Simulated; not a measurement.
# Ni3Se2Pb2, r2SCAN50: a self-consistent calculation at fixed positions

Program: an electronic-structure code (development build), plane waves with its own PAW datasets. The cell matches entry 8104159 of the Crystallography Open Database, at 1.046 times its volume per atom.

## Input

Lengths are in Å, energies in eV and positions fractional. Keys for the starting density, mixing and convergence are left out.

```yaml
crystal:
  lattice:
    - [2.850822, 4.937763, 0.0]
    - [-2.850822, 4.937763, 0.0]
    - [0.0, -3.291842, 4.834017]
  atoms:
    - { symbol: Ni, position: [0.0, 0.0, 0.5] }
    - { symbol: Ni, position: [0.5, 0.0, 0.5] }
    - { symbol: Ni, position: [0.0, 0.5, 0.5] }
    - { symbol: Se, position: [0.2809, 0.2809, 0.8427] }
    - { symbol: Se, position: [0.7191, 0.7191, 0.1573] }
    - { symbol: Pb, position: [0.5, 0.5, 0.5] }
    - { symbol: Pb, position: [0.0, 0.0, 0.0] }
kpoints:
  mp_grid: { grid: [2, 2, 2], shift: [0, 0, 0] }
magnetization:
  spin_polarized: false
scf:
  occupations: { method: fermi_dirac }
hamiltonian:
  pseudopotentials: { kind: paw }
  xc: r2scan50
total_charge: -1
basis:
  ecutwfc: 500
```

## Result

The hybrid ran on the mesh above. Its free energy and density were then corrected to a 4×4×4 mesh, by adding the change that an r2SCAN run showed between the two meshes.

- Free energy: -52293.6007 eV per cell, -7470.5144 eV per atom (its zero depends on the PAW datasets)
- Valence electrons: 115
- k-points at the start of the run: 4
- Spin: not polarised

Electrons near each atom are the smooth valence density's integral over a sphere (radii in Å: Ni 1.38, Se 1.40, Pb 1.40). The spheres may overlap, only waves up to 11 Å⁻¹ are summed, and the values aren't ionic charges.

| Atom | Electrons |
|---|---|
| Ni 1 | 17.85 |
| Ni 2 | 17.85 |
| Ni 3 | 17.85 |
| Se 4 | 15.31 |
| Se 5 | 15.31 |
| Pb 6 | 12.04 |
| Pb 7 | 11.92 |

Long-wave Fourier components of the smooth valence density, as its integral over the cell times exp(-iG·r), in electrons:

| h k l | d, Å | Re | Im |
|---|---|---|---|
| 0 0 1 | 4.834 | -33.5 | 0.00 |
| 0 1 0 | 4.674 | 10.8 | 0.00 |
| 1 0 0 | 4.674 | 10.8 | 0.00 |
| 1 1 -1 | 4.674 | 10.8 | 0.00 |
| 0 1 -1 | 4.081 | -19.9 | 0.00 |
| 1 0 -1 | 4.081 | -19.9 | 0.00 |
| 1 1 0 | 4.081 | -19.9 | 0.00 |
| 0 1 1 | 2.922 | 16.2 | 0.00 |
| 1 0 1 | 2.922 | 16.2 | 0.00 |
| 1 1 -2 | 2.922 | 16.2 | 0.00 |
| 1 -1 0 | 2.851 | 21.7 | 0.00 |
| 1 2 -1 | 2.851 | 21.7 | 0.00 |
| 2 1 -1 | 2.851 | 21.7 | 0.00 |
| 0 1 -2 | 2.501 | -3.60 | 0.00 |

This state isn't known to be the ground state.
